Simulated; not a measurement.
# In2Li4Au2, r2SCAN: a self-consistent calculation at fixed positions

Program: an electronic-structure code (development build), plane waves with its own PAW datasets. The cell is strained, with displaced atoms. It was generated, and needn't be a real material.

## Input

Lengths are in Å, energies in eV and positions fractional. Keys for the starting density, mixing and convergence are left out.

```yaml
crystal:
  lattice:
    - [-3.202487, 0.002521, 3.201148]
    - [3.202487, -0.001471, 3.201147]
    - [-0.003992, 6.407248, 0.00105]
  atoms:
    - { symbol: In, position: [0.989723, 0.032205, 0.999794] }
    - { symbol: In, position: [0.47927, 0.490995, 0.541295] }
    - { symbol: Li, position: [0.013261, 0.497699, 0.244687] }
    - { symbol: Li, position: [0.521121, 0.016868, 0.749835] }
    - { symbol: Au, position: [0.002189, 0.520045, 0.779608] }
    - { symbol: Au, position: [0.49124, 0.023664, 0.264691] }
    - { symbol: Li, position: [0.005974, 0.01606, 0.49599] }
    - { symbol: Li, position: [0.486754, 0.48689, 0.992822] }
kpoints:
  mp_grid: { grid: [4, 4, 3], shift: [0.5, 0.5, 0.0] }
magnetization:
  spin_polarized: false
scf:
  occupations: { method: fermi_dirac }
  lower_state_search: "off"
hamiltonian:
  pseudopotentials: { kind: paw }
  xc: r2scan
basis:
  ecutwfc: 500
```

## Result

- Free energy: -38374.8694 eV per cell, -4796.8587 eV per atom (its zero depends on the PAW datasets)
- Energy extrapolated to zero smearing: -38374.8196 eV per cell
- Valence electrons: 76
- k-points at the start of the run: 24
- Spin: not polarised

Electrons near each atom are the smooth valence density's integral over a sphere (radii in Å: In 1.40, Li 1.40, Au 1.40). The spheres may overlap, only waves up to 11 Å⁻¹ are summed, and the values aren't ionic charges.

| Atom | Electrons |
|---|---|
| In 1 | 11.65 |
| In 2 | 11.61 |
| Li 3 | 2.71 |
| Li 4 | 2.84 |
| Au 5 | 18.03 |
| Au 6 | 17.91 |
| Li 7 | 2.77 |
| Li 8 | 2.87 |

Long-wave Fourier components of the smooth valence density, as its integral over the cell times exp(-iG·r), in electrons:

| h k l | d, Å | Re | Im |
|---|---|---|---|
| 0 0 1 | 6.407 | 2.05 | 2.75 |
| 0 1 0 | 4.528 | -0.24 | -3.62 |
| 1 0 0 | 4.528 | 0.07 | -1.87 |
| 1 0 1 | 3.700 | 16.4 | 22.3 |
| 0 1 -1 | 3.699 | 12.7 | 24.4 |
| 0 1 1 | 3.697 | 5.83 | -26.0 |
| 1 0 -1 | 3.696 | 17.8 | -19.0 |
| 0 0 2 | 3.204 | -8.73 | 2.98 |
| 1 -1 0 | 3.203 | -8.72 | -0.83 |
| 1 1 0 | 3.201 | -8.78 | 3.92 |
| 1 -1 1 | 2.866 | -2.16 | 3.16 |
| 1 1 1 | 2.864 | -1.96 | 0.58 |
| 1 1 -1 | 2.863 | 0.37 | -3.68 |
| 1 -1 -1 | 2.863 | -0.04 | -0.59 |

This state isn't known to be the ground state.
